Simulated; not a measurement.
# Na2Ge2Au2, PBE: a self-consistent calculation at fixed positions

Program: an electronic-structure code (development build), plane waves with its own PAW datasets. The cell is strained, with displaced atoms. It was generated, and needn't be a real material.

## Input

Lengths are in Å, energies in eV and positions fractional. Keys for the starting density, mixing and convergence are left out.

```yaml
crystal:
  lattice:
    - [-2.308936, 3.668587, 3.733393]
    - [4.598387, 0.019441, -0.030126]
    - [2.340758, 3.644523, -3.69158]
  atoms:
    - { symbol: Na, position: [0.593163, 0.596639, 0.429628] }
    - { symbol: Na, position: [0.224278, 0.680398, 0.819438] }
    - { symbol: Ge, position: [0.623828, 0.320198, 0.979908] }
    - { symbol: Ge, position: [0.946896, 0.322154, 0.335761] }
    - { symbol: Au, position: [0.222786, 0.014024, 0.24372] }
    - { symbol: Au, position: [0.821119, 0.991147, 0.801136] }
kpoints:
  mp_grid: { grid: [4, 5, 4], shift: [0.5, 0.5, 0.0] }
magnetization:
  spin_polarized: false
scf:
  occupations: { method: fermi_dirac }
  lower_state_search: "off"
hamiltonian:
  pseudopotentials: { kind: paw }
  xc: pbe
basis:
  ecutwfc: 420
```

## Result

- Free energy: -37862.9464 eV per cell, -6310.4911 eV per atom (its zero depends on the PAW datasets)
- Energy extrapolated to zero smearing: -37862.9176 eV per cell
- Valence electrons: 84
- k-points at the start of the run: 40
- Spin: not polarised

Electrons near each atom are the smooth valence density's integral over a sphere (radii in Å: Na 1.40, Ge 1.40, Au 1.40). The spheres may overlap, only waves up to 11 Å⁻¹ are summed, and the values aren't ionic charges.

| Atom | Electrons |
|---|---|
| Na 1 | 8.33 |
| Na 2 | 8.34 |
| Ge 3 | 12.98 |
| Ge 4 | 12.90 |
| Au 5 | 17.87 |
| Au 6 | 17.88 |

Long-wave Fourier components of the smooth valence density, as its integral over the cell times exp(-iG·r), in electrons:

| h k l | d, Å | Re | Im |
|---|---|---|---|
| 1 0 0 | 5.230 | 7.18 | 7.71 |
| 0 0 1 | 5.169 | 7.68 | -5.90 |
| 1 -1 -1 | 3.929 | 12.4 | -9.80 |
| 0 1 1 | 3.908 | -6.54 | -2.96 |
| 0 1 0 | 3.881 | 9.56 | -9.48 |
| 1 -1 0 | 3.877 | -0.74 | -1.75 |
| 1 0 -1 | 3.697 | 10.1 | 5.20 |
| 1 0 1 | 3.656 | -19.9 | -0.33 |
| 2 -1 -1 | 2.700 | 29.0 | -10.7 |
| 1 -1 -2 | 2.693 | 12.5 | -6.22 |
| 1 1 1 | 2.679 | -23.1 | 25.7 |
| 1 1 0 | 2.679 | 19.7 | -8.88 |
| 0 1 2 | 2.678 | -20.6 | -10.1 |
| 2 -1 0 | 2.675 | -20.2 | 21.6 |

This state isn't known to be the ground state.
